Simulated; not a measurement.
# Sb4Ag12, PBE: a self-consistent calculation at fixed positions

Program: an electronic-structure code (development build), plane waves with its own PAW datasets. The cell is a slab in vacuum. It was generated, and needn't be a real material.

## Input

Lengths are in Å, energies in eV and positions fractional. Keys for the starting density, mixing and convergence are left out.

```yaml
crystal:
  lattice:
    - [4.56838, 0.0, 0.0]
    - [0.00324, -5.083294, 0.0]
    - [0.0, 0.0, 21.31923]
  atoms:
    - { symbol: Sb, position: [0.014637, 0.999343, 0.02806] }
    - { symbol: Sb, position: [0.002533, 0.978278, 0.171285] }
    - { symbol: Sb, position: [0.046736, 0.977035, 0.317626] }
    - { symbol: Sb, position: [0.068382, 0.002169, 0.446801] }
    - { symbol: Ag, position: [0.044321, 0.48915, 0.102103] }
    - { symbol: Ag, position: [0.059278, 0.492613, 0.239231] }
    - { symbol: Ag, position: [0.050629, 0.490116, 0.383201] }
    - { symbol: Ag, position: [0.094534, 0.469378, 0.519889] }
    - { symbol: Ag, position: [0.500034, 0.65769, 0.031838] }
    - { symbol: Ag, position: [0.528976, 0.654999, 0.173304] }
    - { symbol: Ag, position: [0.552932, 0.634663, 0.308891] }
    - { symbol: Ag, position: [0.576652, 0.680909, 0.449269] }
    - { symbol: Ag, position: [0.508678, 0.159131, 0.103154] }
    - { symbol: Ag, position: [0.559047, 0.175992, 0.244312] }
    - { symbol: Ag, position: [0.560262, 0.127124, 0.377354] }
    - { symbol: Ag, position: [0.583557, 0.157091, 0.523367] }
kpoints:
  mp_grid: { grid: [4, 4, 1], shift: [0.0, 0.0, 0.0] }
magnetization:
  spin_polarized: false
scf:
  occupations: { method: fermi_dirac }
  lower_state_search: "off"
hamiltonian:
  pseudopotentials: { kind: paw }
  xc: pbe
basis:
  ecutwfc: 420
```

## Result

- Free energy: -117019.5308 eV per cell, -7313.7207 eV per atom (its zero depends on the PAW datasets)
- Energy extrapolated to zero smearing: -117019.4620 eV per cell
- Valence electrons: 288
- k-points at the start of the run: 10
- Spin: not polarised

Electrons near each atom are the smooth valence density's integral over a sphere (radii in Å: Sb 1.40, Ag 1.40). The spheres may overlap, only waves up to 11 Å⁻¹ are summed, and the values aren't ionic charges.

| Atom | Electrons |
|---|---|
| Sb 1 | 13.04 |
| Sb 2 | 13.22 |
| Sb 3 | 13.29 |
| Sb 4 | 13.26 |
| Ag 5 | 18.17 |
| Ag 6 | 18.21 |
| Ag 7 | 18.20 |
| Ag 8 | 18.01 |
| Ag 9 | 18.02 |
| Ag 10 | 18.21 |
| Ag 11 | 18.21 |
| Ag 12 | 18.15 |
| Ag 13 | 18.17 |
| Ag 14 | 18.22 |
| Ag 15 | 18.30 |
| Ag 16 | 18.01 |

Long-wave Fourier components of the smooth valence density, as its integral over the cell times exp(-iG·r), in electrons:

| h k l | d, Å | Re | Im |
|---|---|---|---|
| 0 0 1 | 21.319 | -28.7 | -159 |
| 0 0 2 | 10.660 | 26.4 | -8.53 |
| 0 0 3 | 7.106 | -21.4 | -38.5 |
| 0 0 4 | 5.330 | 17.8 | -17.5 |
| 0 1 0 | 5.083 | -15.9 | -2.21 |
| 0 1 1 | 4.945 | 5.71 | 24.8 |
| 0 1 -1 | 4.945 | -0.20 | 4.36 |
| 0 1 2 | 4.588 | -3.61 | 7.34 |
| 0 1 -2 | 4.588 | 11.6 | -6.71 |
| 1 0 0 | 4.568 | -16.2 | 2.36 |
| 1 0 1 | 4.467 | 1.64 | 4.41 |
| 1 0 -1 | 4.467 | -4.79 | -14.8 |
| 0 0 5 | 4.264 | -11.9 | -7.87 |
| 1 0 2 | 4.199 | -4.57 | -1.88 |

This state isn't known to be the ground state.
